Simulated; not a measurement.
# In2Br2, PBE: a self-consistent calculation at fixed positions

Program: an electronic-structure code (development build), plane waves with its own PAW datasets. The cell is strained, with displaced atoms. It was generated, and needn't be a real material.

## Input

Lengths are in Å, energies in eV and positions fractional. Keys for the starting density, mixing and convergence are left out.

```yaml
crystal:
  lattice:
    - [4.491295, 0.000615, -0.000472]
    - [2.244793, -6.241945, 0.002886]
    - [0.0005, 0.002384, -4.765675]
  atoms:
    - { symbol: In, position: [0.3955, 0.218338, 0.731836] }
    - { symbol: In, position: [0.67227, 0.74984, 0.254923] }
    - { symbol: Br, position: [0.18274, 0.684701, 0.758599] }
    - { symbol: Br, position: [0.864638, 0.318701, 0.251641] }
kpoints:
  mp_grid: { grid: [4, 3, 4], shift: [0.5, 0.5, 0.0] }
magnetization:
  spin_polarized: false
scf:
  occupations: { method: fermi_dirac, width: 0.024 }
  lower_state_search: "off"
hamiltonian:
  pseudopotentials: { kind: paw }
  xc: pbe
basis:
  ecutwfc: 420
```

## Result

- Free energy: -16764.6511 eV per cell, -4191.1628 eV per atom (its zero depends on the PAW datasets)
- Energy extrapolated to zero smearing: -16764.6511 eV per cell
- Valence electrons: 40
- k-points at the start of the run: 24
- Spin: not polarised

Electrons near each atom are the smooth valence density's integral over a sphere (radii in Å: In 1.40, Br 1.40). The spheres may overlap, only waves up to 11 Å⁻¹ are summed, and the values aren't ionic charges.

| Atom | Electrons |
|---|---|
| In 1 | 11.24 |
| In 2 | 11.29 |
| Br 3 | 6.05 |
| Br 4 | 6.07 |

Long-wave Fourier components of the smooth valence density, as the integral over the cell of the density times exp(-iG·r), in electrons:

| h k l | d, Å | Re | Im |
|---|---|---|---|
| 0 1 0 | 6.242 | -2.44 | 0.31 |
| 0 0 1 | 4.766 | -1.24 | -0.08 |
| 1 0 0 | 4.226 | -7.22 | 1.87 |
| 1 1 0 | 4.226 | -10.7 | 1.00 |
| 0 1 -1 | 3.790 | -10.5 | -0.86 |
| 0 1 1 | 3.786 | 9.94 | 2.77 |
| 1 0 1 | 3.163 | 17.8 | -3.13 |
| 1 1 -1 | 3.162 | 15.0 | -2.20 |
| 1 1 1 | 3.162 | -13.0 | 1.58 |
| 1 0 -1 | 3.161 | -16.1 | 3.42 |
| 0 2 0 | 3.121 | -18.9 | -2.89 |
| 1 -1 0 | 3.053 | 4.25 | -2.44 |
| 1 2 0 | 3.052 | 1.51 | 0.90 |
| 0 2 -1 | 2.612 | -4.96 | -0.30 |

This state isn't known to be the ground state.
